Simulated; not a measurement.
# TiLaS2, a composed functional: a self-consistent calculation at fixed positions

Program: an electronic-structure code (development build), plane waves with its own PAW datasets. The cell is a known structure type with other elements put in, then strained and with its atoms displaced. It was generated, and needn't be a real material.

## Input

Lengths are in Å, energies in eV and positions fractional. Keys for the starting density, mixing and convergence are left out.

```yaml
crystal:
  lattice:
    - [1.735038, 3.283114, 0.020597]
    - [-1.861727, 3.356258, -0.013984]
    - [-1.751112, 1.15068, 6.977593]
  atoms:
    - { symbol: Ti, position: [0.00946, 0.996759, 0.00366], spin: 1.0 }
    - { symbol: La, position: [0.512144, 0.993623, 0.502675], spin: 0.0 }
    - { symbol: S, position: [0.264946, 0.467484, 0.81349], spin: 0.0 }
    - { symbol: S, position: [0.717197, 0.553601, 0.174255], spin: 0.0 }
kpoints:
  mp_grid: { grid: [6, 6, 3], shift: [0, 0, 0] }
magnetization:
  spin_polarized: true
scf:
  occupations: { method: fermi_dirac }
hamiltonian:
  pseudopotentials: { kind: paw }
  xc:
    exchange: pbe
    correlation: pbe
    exx: [{ coeff: 0.163, omega: 1.123 }, { coeff: 0.041 }]
basis:
  ecutwfc: 420
```

## Result

- Free energy: -10562.8200 eV per cell, -2640.7050 eV per atom (its zero depends on the PAW datasets)
- Energy extrapolated to zero smearing: -10562.7877 eV per cell
- Valence electrons: 35
- k-points at the start of the run: 56
- Spin: collinear
- Total spin moment of the cell: about -0.9 μB

Electrons near each atom are the smooth valence density's integral over a sphere (radii in Å: Ti 1.40, La 1.40, S 1.32). The spheres may overlap, only waves up to 11 Å⁻¹ are summed, and the values aren't ionic charges. The spin moments are the program's own, from other spheres that don't overlap.

| Atom | Electrons | Spin moment, μB |
|---|---|---|
| Ti 1 | 10.98 | -0.85 |
| La 2 | 8.22 | 0.09 |
| S 3 | 5.47 | 0.01 |
| S 4 | 5.51 | 0.01 |

Long-wave Fourier components of the smooth valence density, as its integral over the cell times exp(-iG·r), in electrons:

| h k l | d, Å | Re | Im |
|---|---|---|---|
| 0 0 1 | 6.993 | 6.26 | 0.08 |
| 0 0 2 | 3.496 | 8.93 | -0.89 |
| 1 1 0 | 3.276 | 2.49 | -0.14 |
| 0 1 1 | 3.169 | 2.31 | -0.09 |
| 1 1 1 | 3.166 | 6.35 | -0.88 |
| 0 1 0 | 3.087 | 6.19 | 0.69 |
| 1 0 0 | 3.084 | 2.52 | -0.18 |
| 1 0 -1 | 2.967 | 6.07 | -0.59 |
| 1 1 -1 | 2.800 | 14.3 | -0.37 |
| 0 1 2 | 2.721 | 13.6 | -0.12 |
| 1 0 1 | 2.696 | 13.4 | -0.52 |
| 1 1 2 | 2.606 | 0.69 | -0.55 |
| 0 1 -1 | 2.571 | 0.96 | 0.39 |
| 1 0 -2 | 2.477 | 1.17 | 0.07 |

This state isn't known to be the ground state.
